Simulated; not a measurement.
# Bi2N4Th4, PBE: a self-consistent calculation at fixed positions

Program: an electronic-structure code (development build), plane waves with its own PAW datasets. The cell is disordered. It was generated, and needn't be a real material.

## Input

Lengths are in Å, energies in eV and positions fractional. Keys for the starting density, mixing and convergence are left out.

```yaml
crystal:
  lattice:
    - [4.783554, -0.216532, 0.960302]
    - [0.022211, 7.479664, -0.057717]
    - [-0.327636, 1.122117, 6.57772]
  atoms:
    - { symbol: Bi, position: [0.423651, 0.473075, 0.635668] }
    - { symbol: Bi, position: [0.61482, 0.764849, 0.820826] }
    - { symbol: "N", position: [0.174507, 0.099519, 0.17616] }
    - { symbol: "N", position: [0.883866, 0.523951, 0.693998] }
    - { symbol: "N", position: [0.224107, 0.340917, 0.376241] }
    - { symbol: "N", position: [0.331634, 0.94702, 0.999556] }
    - { symbol: Th, position: [0.683269, 0.403996, 0.089596] }
    - { symbol: Th, position: [0.085354, 0.689951, 0.311627] }
    - { symbol: Th, position: [0.580116, 0.999457, 0.406087] }
    - { symbol: Th, position: [0.998348, 0.127321, 0.757006] }
kpoints:
  mp_grid: { grid: [4, 3, 3], shift: [0.0, 0.5, 0.5] }
magnetization:
  spin_polarized: false
scf:
  occupations: { method: fermi_dirac }
  lower_state_search: "off"
hamiltonian:
  pseudopotentials: { kind: paw }
  xc: pbe
basis:
  ecutwfc: 420
```

## Result

- Free energy: -79258.6682 eV per cell, -7925.8668 eV per atom (its zero depends on the PAW datasets)
- Energy extrapolated to zero smearing: -79258.5175 eV per cell
- Valence electrons: 98
- k-points at the start of the run: 19
- Spin: not polarised

Electrons near each atom are the smooth valence density's integral over a sphere (radii in Å: Bi 1.40, N 1.02, Th 1.40). The spheres may overlap, only waves up to 11 Å⁻¹ are summed, and the values aren't ionic charges.

| Atom | Electrons |
|---|---|
| Bi 1 | 12.94 |
| Bi 2 | 13.05 |
| N 3 | 4.42 |
| N 4 | 4.65 |
| N 5 | 4.54 |
| N 6 | 4.57 |
| Th 7 | 8.54 |
| Th 8 | 8.52 |
| Th 9 | 8.57 |
| Th 10 | 8.49 |

Long-wave Fourier components of the smooth valence density, as the integral over the cell of the density times exp(-iG·r), in electrons:

| h k l | d, Å | Re | Im |
|---|---|---|---|
| 0 1 0 | 7.367 | -5.87 | 3.12 |
| 0 0 1 | 6.523 | -4.10 | 8.90 |
| 0 1 1 | 5.350 | 1.79 | -3.88 |
| 1 0 0 | 4.826 | -10.6 | -0.21 |
| 0 1 -1 | 4.521 | 11.7 | 8.71 |
| 1 0 1 | 4.185 | -9.03 | -0.96 |
| 1 -1 0 | 4.166 | 9.72 | 4.15 |
| 1 1 0 | 3.919 | -2.89 | -8.02 |
| 1 1 1 | 3.720 | 12.5 | -16.8 |
| 0 2 0 | 3.683 | 9.14 | 2.02 |
| 1 0 -1 | 3.633 | 9.50 | 12.8 |
| 1 -1 1 | 3.563 | -15.1 | 6.65 |
| 0 2 1 | 3.466 | -6.73 | 3.64 |
| 1 -1 -1 | 3.461 | 11.8 | -21.4 |

This state isn't known to be the ground state.
